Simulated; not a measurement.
# Pt4Sn2SeK2, a composed functional: a self-consistent calculation at fixed positions

Program: an electronic-structure code (development build), plane waves with its own PAW datasets. The cell is a stack of two films. It was generated, and needn't be a real material.

## Input

Lengths are in Å, energies in eV and positions fractional. Keys for the starting density, mixing and convergence are left out.

```yaml
crystal:
  lattice:
    - [5.529875, -0.030937, 0.00024]
    - [-0.030937, 5.502948, 0.004318]
    - [0.000373, 0.006698, 8.561968]
  atoms:
    - { symbol: Pt, position: [0.657911, 0.841708, 0.270748] }
    - { symbol: Pt, position: [0.409401, 0.596365, 0.058342] }
    - { symbol: Pt, position: [0.135504, 0.854218, 0.280172] }
    - { symbol: Pt, position: [0.403566, 0.109545, 0.058897] }
    - { symbol: Sn, position: [0.880285, 0.342033, 0.172028] }
    - { symbol: Sn, position: [0.403782, 0.350744, 0.386374] }
    - { symbol: Se, position: [0.692547, 0.984555, 0.881431] }
    - { symbol: K, position: [0.200617, 0.008873, 0.63911] }
    - { symbol: K, position: [0.712793, 0.497005, 0.651741] }
kpoints:
  mp_grid: { grid: [3, 3, 2], shift: [0.5, 0.5, 0.0] }
magnetization:
  spin_polarized: false
scf:
  occupations: { method: cold, width: 0.042 }
  lower_state_search: "off"
hamiltonian:
  pseudopotentials: { kind: paw }
  xc: { exchange: { b88: 0.78, rpw86: 0.22 }, correlation: vwn5 }
basis:
  ecutwfc: 420
```

## Result

- Free energy: -71529.0023 eV per cell, -7947.6669 eV per atom (its zero depends on the PAW datasets)
- Energy extrapolated to zero smearing: -71529.0025 eV per cell
- Valence electrons: 134
- k-points at the start of the run: 10
- Spin: not polarised

Electrons near each atom are the smooth valence density's integral over a sphere (radii in Å: Pt 1.40, Sn 1.40, Se 1.40, K 1.40). The spheres may overlap, only waves up to 11 Å⁻¹ are summed, and the values aren't ionic charges.

| Atom | Electrons |
|---|---|
| Pt 1 | 16.90 |
| Pt 2 | 16.86 |
| Pt 3 | 16.87 |
| Pt 4 | 17.04 |
| Sn 5 | 12.03 |
| Sn 6 | 12.16 |
| Se 7 | 15.12 |
| K 8 | 7.86 |
| K 9 | 7.86 |

Long-wave Fourier components of the smooth valence density, as its integral over the cell times exp(-iG·r), in electrons:

| h k l | d, Å | Re | Im |
|---|---|---|---|
| 0 0 1 | 8.562 | 23.7 | -42.1 |
| 1 0 0 | 5.530 | -29.5 | -1.05 |
| 0 1 0 | 5.503 | 18.0 | 6.01 |
| 1 0 1 | 4.645 | -27.6 | 6.15 |
| 1 0 -1 | 4.645 | -5.62 | 0.27 |
| 0 1 1 | 4.632 | 16.8 | 0.94 |
| 0 1 -1 | 4.626 | -0.82 | -3.03 |
| 0 0 2 | 4.281 | -12.1 | -7.25 |
| 1 -1 0 | 3.922 | 4.46 | -1.93 |
| 1 1 0 | 3.879 | -0.44 | 1.17 |
| 1 -1 -1 | 3.567 | -13.9 | 19.5 |
| 1 -1 1 | 3.565 | -14.2 | 18.5 |
| 1 1 1 | 3.535 | -5.18 | 1.06 |
| 1 1 -1 | 3.532 | -6.21 | 6.64 |

This state isn't known to be the ground state.
